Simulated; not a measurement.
# VBr2, PBE +U with spin-orbit coupling: a self-consistent calculation at fixed positions

Program: an electronic-structure code (development build), plane waves with its own PAW datasets. The cell is a known structure type with other elements put in, at an estimated volume. It was generated, and needn't be a real material.

## Input

Lengths are in Å, energies in eV and positions fractional. Keys for the starting density, mixing and convergence are left out.

```yaml
crystal:
  lattice:
    - [1.893088, 3.278924, 0.0]
    - [-1.893088, 3.278924, 0.0]
    - [0.0, -2.185946, 5.965221]
  atoms:
    - { symbol: V, position: [0.0, 0.0, 0.0], spin: 2, spin_axis: [0.0, -0.34407, 0.93894] }
    - { symbol: Br, position: [0.25, 0.25, 0.75] }
    - { symbol: Br, position: [0.75, 0.75, 0.25] }
kpoints:
  mp_grid: { grid: [6, 6, 3], shift: [0.5, 0.5, 0.5] }
magnetization:
  noncollinear: true
  spin_orbit: true
scf:
  occupations: { method: fermi_dirac }
hamiltonian:
  pseudopotentials: { kind: paw_fr }
  xc: pbe
  hubbard:
    projectors: all-electron-ortho-atomic
    sites: [{ species: V, l: d, u_eff: 1.77 }]
basis:
  ecutwfc: 420
```

## Result

- Free energy: -8481.3812 eV per cell, -2827.1271 eV per atom (its zero depends on the PAW datasets)
- Energy extrapolated to zero smearing: -8481.3812 eV per cell
- Valence electrons: 27
- k-points at the start of the run: 33
- Spin: spinor wavefunctions
- Total spin moment of the cell: about (0.0, -1.0, 2.8) μB

Electrons near each atom are the smooth valence density's integral over a sphere (radii in Å: V 1.40, Br 1.40). The spheres may overlap, only waves up to 11 Å⁻¹ are summed, and the values aren't ionic charges. The spin moments are the program's own, under a smooth weight round each atom that overlaps its neighbours', so an atom can show some of a neighbour's spin and they needn't add up to the total.

| Atom | Electrons | Spin moment (x, y, z), μB |
|---|---|---|
| V 1 | 11.89 | 0.00, -0.83, 2.27 |
| Br 2 | 6.16 | 0.00, -0.01, 0.01 |
| Br 3 | 6.16 | 0.00, -0.01, 0.01 |

Eigenvalues of the Hubbard occupation matrices (spin and orbital together):

- V 1 3d: 0.03 0.03 0.03 0.14 0.14 0.20 0.20 0.99 0.99 0.99

Long-wave Fourier components of the smooth valence density, as the integral over the cell of the density times exp(-iG·r), in electrons:

| h k l | d, Å | Re | Im |
|---|---|---|---|
| 0 0 1 | 5.965 | 11.3 | 0.00 |
| 0 1 0 | 3.225 | 8.74 | 0.00 |
| 1 0 0 | 3.225 | 8.74 | 0.00 |
| 1 1 -1 | 3.225 | 8.74 | 0.00 |
| 1 1 0 | 3.079 | 2.49 | 0.00 |
| 0 1 -1 | 3.079 | 2.49 | 0.00 |
| 1 0 -1 | 3.079 | 2.49 | 0.00 |
| 0 0 2 | 2.983 | 2.71 | 0.00 |
| 0 1 1 | 2.645 | 12.0 | 0.00 |
| 1 0 1 | 2.645 | 12.0 | 0.00 |
| 1 1 -2 | 2.645 | 12.0 | 0.00 |
| 1 1 1 | 2.418 | 7.00 | 0.00 |
| 0 1 -2 | 2.418 | 7.00 | 0.00 |
| 1 0 -2 | 2.418 | 7.00 | 0.00 |

This state isn't known to be the ground state.
